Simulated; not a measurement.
# B4Mo4Co4, a composed functional: a self-consistent calculation at fixed positions

Program: an electronic-structure code (development build), plane waves with its own PAW datasets. The cell is a slab in vacuum. It was generated, and needn't be a real material.

## Input

Lengths are in Å, energies in eV and positions fractional. Keys for the starting density, mixing and convergence are left out.

```yaml
crystal:
  lattice:
    - [3.216396, 0.0, 0.0]
    - [-0.124254, -8.708637, 0.0]
    - [0.0, 0.0, 16.651758]
  atoms:
    - { symbol: B, position: [0.242044, 0.448563, 0.08421] }
    - { symbol: B, position: [0.743643, 0.715747, 0.227096] }
    - { symbol: B, position: [0.24187, 0.862964, 0.040825] }
    - { symbol: B, position: [0.734665, 0.111233, 0.183292] }
    - { symbol: Mo, position: [0.253523, 0.89467, 0.180138] }
    - { symbol: Mo, position: [0.757701, 0.385067, 0.190173] }
    - { symbol: Mo, position: [0.158853, 0.197924, 0.076473] }
    - { symbol: Mo, position: [0.732223, 0.669618, 0.093556] }
    - { symbol: Co, position: [0.279459, 0.167772, 0.232432] }
    - { symbol: Co, position: [0.73081, 0.964038, 0.059193] }
    - { symbol: Co, position: [0.243515, 0.586879, 0.206753] }
    - { symbol: Co, position: [0.753154, 0.403754, 0.017914] }
kpoints:
  mp_grid: { grid: [6, 2, 1], shift: [0.5, 0.0, 0.0] }
magnetization:
  spin_polarized: false
scf:
  occupations: { method: fermi_dirac }
  lower_state_search: "off"
hamiltonian:
  pseudopotentials: { kind: paw }
  xc: { exchange: r2scan, correlation: pbesol }
basis:
  ecutwfc: 500
```

## Result

- Free energy: -41060.5232 eV per cell, -3421.7103 eV per atom (its zero depends on the PAW datasets)
- Energy extrapolated to zero smearing: -41060.2860 eV per cell
- Valence electrons: 136
- k-points at the start of the run: 6
- Spin: not polarised

Electrons near each atom are the smooth valence density's integral over a sphere (radii in Å: B 1.15, Mo 1.40, Co 1.39). The spheres may overlap, only waves up to 11 Å⁻¹ are summed, and the values aren't ionic charges.

| Atom | Electrons |
|---|---|
| B 1 | 3.11 |
| B 2 | 2.90 |
| B 3 | 3.09 |
| B 4 | 3.32 |
| Mo 5 | 12.68 |
| Mo 6 | 12.74 |
| Mo 7 | 12.69 |
| Mo 8 | 12.69 |
| Co 9 | 17.28 |
| Co 10 | 17.43 |
| Co 11 | 17.42 |
| Co 12 | 16.89 |

Long-wave Fourier components of the smooth valence density, as its integral over the cell times exp(-iG·r), in electrons:

| h k l | d, Å | Re | Im |
|---|---|---|---|
| 0 0 1 | 16.652 | 80.0 | -87.7 |
| 0 1 0 | 8.709 | -4.27 | -10.7 |
| 0 0 2 | 8.326 | -7.96 | -74.0 |
| 0 1 1 | 7.717 | -6.38 | -3.26 |
| 0 1 -1 | 7.717 | 2.85 | -7.34 |
| 0 1 2 | 6.018 | 4.50 | -2.28 |
| 0 1 -2 | 6.018 | 0.74 | 0.02 |
| 0 0 3 | 5.551 | -19.0 | -10.0 |
| 0 1 3 | 4.681 | 8.36 | -18.3 |
| 0 1 -3 | 4.681 | -4.67 | -0.17 |
| 0 2 0 | 4.354 | 7.43 | 0.17 |
| 0 2 1 | 4.213 | -2.76 | 11.6 |
| 0 2 -1 | 4.213 | 20.8 | 12.1 |
| 0 0 4 | 4.163 | 23.3 | 1.34 |

This state isn't known to be the ground state.
